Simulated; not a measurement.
# Co2C2O6, PBE: a self-consistent calculation at fixed positions

Program: an electronic-structure code (development build), plane waves with its own PAW datasets. The cell is strained, with displaced atoms. It was generated, and needn't be a real material.

## Input

Lengths are in Å, energies in eV and positions fractional. Keys for the starting density, mixing and convergence are left out.

```yaml
crystal:
  lattice:
    - [4.754695, -0.077898, 0.097805]
    - [-2.444809, 3.955023, -0.085882]
    - [0.149617, -2.656398, 5.021192]
  atoms:
    - { symbol: Co, position: [0.023079, 0.025085, 0.007596] }
    - { symbol: Co, position: [0.545964, 0.030188, 0.495221] }
    - { symbol: C, position: [0.254305, 0.509011, 0.745695] }
    - { symbol: C, position: [0.75157, 0.497802, 0.286343] }
    - { symbol: O, position: [0.552603, 0.517333, 0.748123] }
    - { symbol: O, position: [0.227579, 0.756614, 0.74998] }
    - { symbol: O, position: [0.988883, 0.272548, 0.78669] }
    - { symbol: O, position: [0.434232, 0.475221, 0.233188] }
    - { symbol: O, position: [0.738667, 0.209755, 0.234212] }
    - { symbol: O, position: [0.026391, 0.788833, 0.230751] }
kpoints:
  mp_grid: { grid: [5, 5, 4], shift: [0.0, 0.5, 0.5] }
magnetization:
  spin_polarized: false
scf:
  occupations: { method: fermi_dirac }
  lower_state_search: "off"
hamiltonian:
  pseudopotentials: { kind: paw }
  xc: pbe
basis:
  ecutwfc: 420
```

## Result

- Free energy: -14150.5978 eV per cell, -1415.0598 eV per atom (its zero depends on the PAW datasets)
- Energy extrapolated to zero smearing: -14150.4617 eV per cell
- Valence electrons: 78
- k-points at the start of the run: 50
- Spin: not polarised

Electrons near each atom are the smooth valence density's integral over a sphere (radii in Å: Co 1.39, C 1.06, O 0.95). The spheres may overlap, only waves up to 11 Å⁻¹ are summed, and the values aren't ionic charges.

| Atom | Electrons |
|---|---|
| Co 1 | 16.96 |
| Co 2 | 16.47 |
| C 3 | 6.07 |
| C 4 | 5.25 |
| O 5 | 5.81 |
| O 6 | 6.05 |
| O 7 | 6.01 |
| O 8 | 5.75 |
| O 9 | 6.07 |
| O 10 | 5.73 |

Long-wave Fourier components of the smooth valence density, as the integral over the cell of the density times exp(-iG·r), in electrons:

| h k l | d, Å | Re | Im |
|---|---|---|---|
| 0 0 1 | 4.993 | 2.12 | -1.11 |
| 1 -1 0 | 3.929 | -0.81 | 1.60 |
| 1 0 0 | 3.892 | 1.32 | 1.11 |
| 0 1 -1 | 3.803 | 2.09 | 3.41 |
| 1 -1 1 | 3.681 | 16.7 | -1.57 |
| 1 0 -1 | 3.493 | 17.7 | -6.43 |
| 0 1 0 | 3.444 | 14.0 | -4.62 |
| 1 0 1 | 2.770 | 32.3 | -4.89 |
| 0 1 -2 | 2.730 | 31.3 | -3.60 |
| 1 -1 -1 | 2.712 | 31.5 | 1.31 |
| 0 0 2 | 2.496 | -2.90 | -0.60 |
| 1 -1 2 | 2.477 | -0.83 | -1.03 |
| 2 -1 0 | 2.375 | 15.0 | -6.19 |
| 1 0 -2 | 2.369 | 0.82 | 2.45 |

This state isn't known to be the ground state. Spin polarisation was switched off, and a magnetic state may lie much lower.
